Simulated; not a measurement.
# RbLuO2, PBEsol: a self-consistent calculation at fixed positions

Program: an electronic-structure code (development build), plane waves with its own PAW datasets. The cell is strained, with displaced atoms. It was generated, and needn't be a real material.

## Input

Lengths are in Å, energies in eV and positions fractional. Keys for the starting density, mixing and convergence are left out.

```yaml
crystal:
  lattice:
    - [3.492216, -0.029898, -0.031433]
    - [-1.772001, 3.009021, 0.000632]
    - [-0.041753, -2.028747, 6.187344]
  atoms:
    - { symbol: Rb, position: [0.950498, 0.992706, 0.991509] }
    - { symbol: Lu, position: [0.476386, 0.95036, 0.506145] }
    - { symbol: O, position: [0.1562, 0.427349, 0.656048] }
    - { symbol: O, position: [0.722455, 0.531178, 0.327376] }
kpoints:
  mp_grid: { grid: [6, 6, 3], shift: [0.0, 0.0, 0.0] }
magnetization:
  spin_polarized: false
scf:
  occupations: { method: fermi_dirac }
  lower_state_search: "off"
hamiltonian:
  pseudopotentials: { kind: paw }
  xc: pbesol
basis:
  ecutwfc: 420
```

## Result

- Free energy: -18955.6760 eV per cell, -4738.9190 eV per atom (its zero depends on the PAW datasets)
- Energy extrapolated to zero smearing: -18955.6760 eV per cell
- Valence electrons: 46
- k-points at the start of the run: 56
- Spin: not polarised

Electrons near each atom are the smooth valence density's integral over a sphere (radii in Å: Rb 1.40, Lu 1.40, O 0.95). The spheres may overlap, only waves up to 11 Å⁻¹ are summed, and the values aren't ionic charges.

| Atom | Electrons |
|---|---|
| Rb 1 | 7.54 |
| Lu 2 | 23.26 |
| O 3 | 5.72 |
| O 4 | 5.66 |

Long-wave Fourier components of the smooth valence density, as its integral over the cell times exp(-iG·r), in electrons:

| h k l | d, Å | Re | Im |
|---|---|---|---|
| 0 0 1 | 6.176 | -21.1 | 0.90 |
| 0 0 2 | 3.088 | 17.3 | -1.36 |
| 1 -1 0 | 3.004 | -11.9 | 4.17 |
| 0 1 -1 | 2.960 | -10.0 | -5.74 |
| 1 0 0 | 2.945 | -11.2 | -0.58 |
| 1 -1 1 | 2.878 | 12.5 | -4.57 |
| 1 0 -1 | 2.866 | 12.3 | 1.39 |
| 0 1 0 | 2.840 | 11.5 | 4.22 |
| 1 -1 -1 | 2.554 | 25.0 | 0.05 |
| 0 1 -2 | 2.526 | 23.4 | 5.79 |
| 1 0 1 | 2.490 | 23.4 | 5.25 |
| 1 0 -2 | 2.353 | -6.14 | -1.17 |
| 1 -1 2 | 2.337 | -5.99 | 6.55 |
| 0 1 1 | 2.317 | -5.83 | -2.64 |

This state isn't known to be the ground state.
